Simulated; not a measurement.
# Zn3Nd, RPBE: a self-consistent calculation at fixed positions

Program: an electronic-structure code (development build), plane waves with its own PAW datasets. The cell is a known structure type with other elements put in, at an estimated volume. It was generated, and needn't be a real material.

## Input

Lengths are in Å, energies in eV and positions fractional. Keys for the starting density, mixing and convergence are left out.

```yaml
crystal:
  lattice:
    - [0.0, 3.364964, 3.364964]
    - [3.364964, 0.0, 3.364964]
    - [3.364964, 3.364964, 0.0]
  atoms:
    - { symbol: Zn, position: [0.25, 0.25, 0.25] }
    - { symbol: Zn, position: [0.75, 0.75, 0.75] }
    - { symbol: Nd, position: [0.0, 0.0, 0.0] }
    - { symbol: Zn, position: [0.5, 0.5, 0.5] }
kpoints:
  mp_grid: { grid: [5, 5, 5], shift: [0.0, 0.0, 0.0] }
magnetization:
  spin_polarized: false
scf:
  occupations: { method: fermi_dirac }
  lower_state_search: "off"
hamiltonian:
  pseudopotentials: { kind: paw }
  xc: rpbe
basis:
  ecutwfc: 420
```

## Result

- Free energy: -17313.9935 eV per cell, -4328.4984 eV per atom (its zero depends on the PAW datasets)
- Energy extrapolated to zero smearing: -17313.7065 eV per cell
- Valence electrons: 50
- k-points at the start of the run: 10
- Spin: not polarised

Electrons near each atom are the smooth valence density's integral over a sphere (radii in Å: Zn 1.40, Nd 1.40). The spheres may overlap, only waves up to 11 Å⁻¹ are summed, and the values aren't ionic charges.

| Atom | Electrons |
|---|---|
| Zn 1 | 11.26 |
| Zn 2 | 11.26 |
| Nd 3 | 11.67 |
| Zn 4 | 11.11 |

Long-wave Fourier components of the smooth valence density, as the integral over the cell of the density times exp(-iG·r), in electrons:

| h k l | d, Å | Re | Im |
|---|---|---|---|
| 0 0 1 | 3.885 | -0.97 | 0.00 |
| 0 1 0 | 3.885 | -0.97 | 0.00 |
| 1 0 0 | 3.885 | -0.97 | 0.00 |
| 1 1 1 | 3.885 | -0.97 | 0.00 |
| 0 1 1 | 3.365 | -1.50 | 0.00 |
| 1 0 1 | 3.365 | -1.50 | 0.00 |
| 1 1 0 | 3.365 | -1.50 | 0.00 |
| 0 1 -1 | 2.379 | 26.3 | 0.00 |
| 1 0 -1 | 2.379 | 26.3 | 0.00 |
| 1 1 2 | 2.379 | 26.3 | 0.00 |
| 1 2 1 | 2.379 | 26.3 | 0.00 |
| 1 -1 0 | 2.379 | 26.3 | 0.00 |
| 2 1 1 | 2.379 | 26.3 | 0.00 |
| 0 1 2 | 2.029 | -3.13 | 0.00 |

This state isn't known to be the ground state. Spin polarisation was switched off, and a magnetic state may lie much lower.
